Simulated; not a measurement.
# Cu2O4Ag2, r2SCAN +U: a self-consistent calculation at fixed positions

Program: an electronic-structure code (development build), plane waves with its own PAW datasets. The cell matches entry 3000419 of the Crystallography Open Database, at 1.001 times its volume per atom.

## Input

Lengths are in Å, energies in eV and positions fractional. Keys for the starting density, mixing and convergence are left out.

```yaml
crystal:
  lattice:
    - [3.04028877, 0.0, 0.0]
    - [-1.52014439, 2.63296611, 0.0]
    - [0.0, 0.0, 12.40025644]
  atoms:
    - { symbol: Cu, position: [0.0, 0.0, 0.0], spin: 1.0 }
    - { symbol: Cu, position: [0.0, 0.0, 0.5], spin: -1.0 }
    - { symbol: O, position: [0.33333, 0.66667, 0.08333], spin: 0.0 }
    - { symbol: O, position: [0.66667, 0.33333, 0.58333], spin: 0.0 }
    - { symbol: O, position: [0.33333, 0.66667, 0.41667], spin: 0.0 }
    - { symbol: O, position: [0.66667, 0.33333, 0.91667], spin: 0.0 }
    - { symbol: Ag, position: [0.33333, 0.66667, 0.25], spin: 0.0 }
    - { symbol: Ag, position: [0.66667, 0.33333, 0.75], spin: 0.0 }
kpoints:
  mp_grid: { grid: [7, 7, 2], shift: [0.0, 0.0, 0.0] }
magnetization:
  spin_polarized: true
scf:
  occupations: { method: methfessel_paxton, width: 0.1796 }
hamiltonian:
  pseudopotentials: { kind: paw }
  xc: r2scan
  hubbard:
    projectors: all-electron-ortho-atomic
    sites: [{ species: Cu, l: d, u_eff: 1.63 }]
basis:
  ecutwfc: 500
```

## Result

- Free energy: -30737.3193 eV per cell, -3842.1649 eV per atom (its zero depends on the PAW datasets)
- Energy extrapolated to zero smearing: -30737.3203 eV per cell
- Valence electrons: 100
- k-points at the start of the run: 16
- Spin: collinear
- Total spin moment of the cell: about 0.0 μB

Electrons near each atom are the smooth valence density's integral over a sphere (radii in Å: Cu 1.40, O 0.95, Ag 1.40). The spheres may overlap, only waves up to 11 Å⁻¹ are summed, and the values aren't ionic charges. The spin moments are the program's own, from other spheres that don't overlap.

| Atom | Electrons | Spin moment, μB |
|---|---|---|
| Cu 1 | 18.89 | 0.94 |
| Cu 2 | 18.89 | -0.94 |
| O 3 | 5.64 | 0.46 |
| O 4 | 5.64 | -0.46 |
| O 5 | 5.64 | -0.46 |
| O 6 | 5.64 | 0.46 |
| Ag 7 | 18.10 | 0.00 |
| Ag 8 | 18.10 | 0.00 |

Long-wave Fourier components of the smooth valence density, as the integral over the cell of the density times exp(-iG·r), in electrons:

| h k l | d, Å | Re | Im |
|---|---|---|---|
| 0 0 2 | 6.200 | 12.3 | 0.00 |
| 0 0 4 | 3.100 | 45.9 | 0.00 |
| 0 1 0 | 2.633 | 7.58 | 0.00 |
| 1 0 0 | 2.633 | 7.58 | 0.00 |
| 1 -1 0 | 2.633 | 7.58 | 0.00 |
| 0 1 1 | 2.575 | 26.1 | 0.00 |
| 0 1 -1 | 2.575 | -26.1 | 0.00 |
| 1 0 1 | 2.575 | -26.1 | 0.00 |
| 1 0 -1 | 2.575 | 26.1 | 0.00 |
| 1 -1 1 | 2.575 | 26.1 | 0.00 |
| 1 -1 -1 | 2.575 | -26.1 | 0.00 |
| 0 1 2 | 2.424 | 32.5 | 0.00 |
| 0 1 -2 | 2.424 | 32.5 | 0.00 |
| 1 0 2 | 2.424 | 32.5 | 0.00 |

This state isn't known to be the ground state.
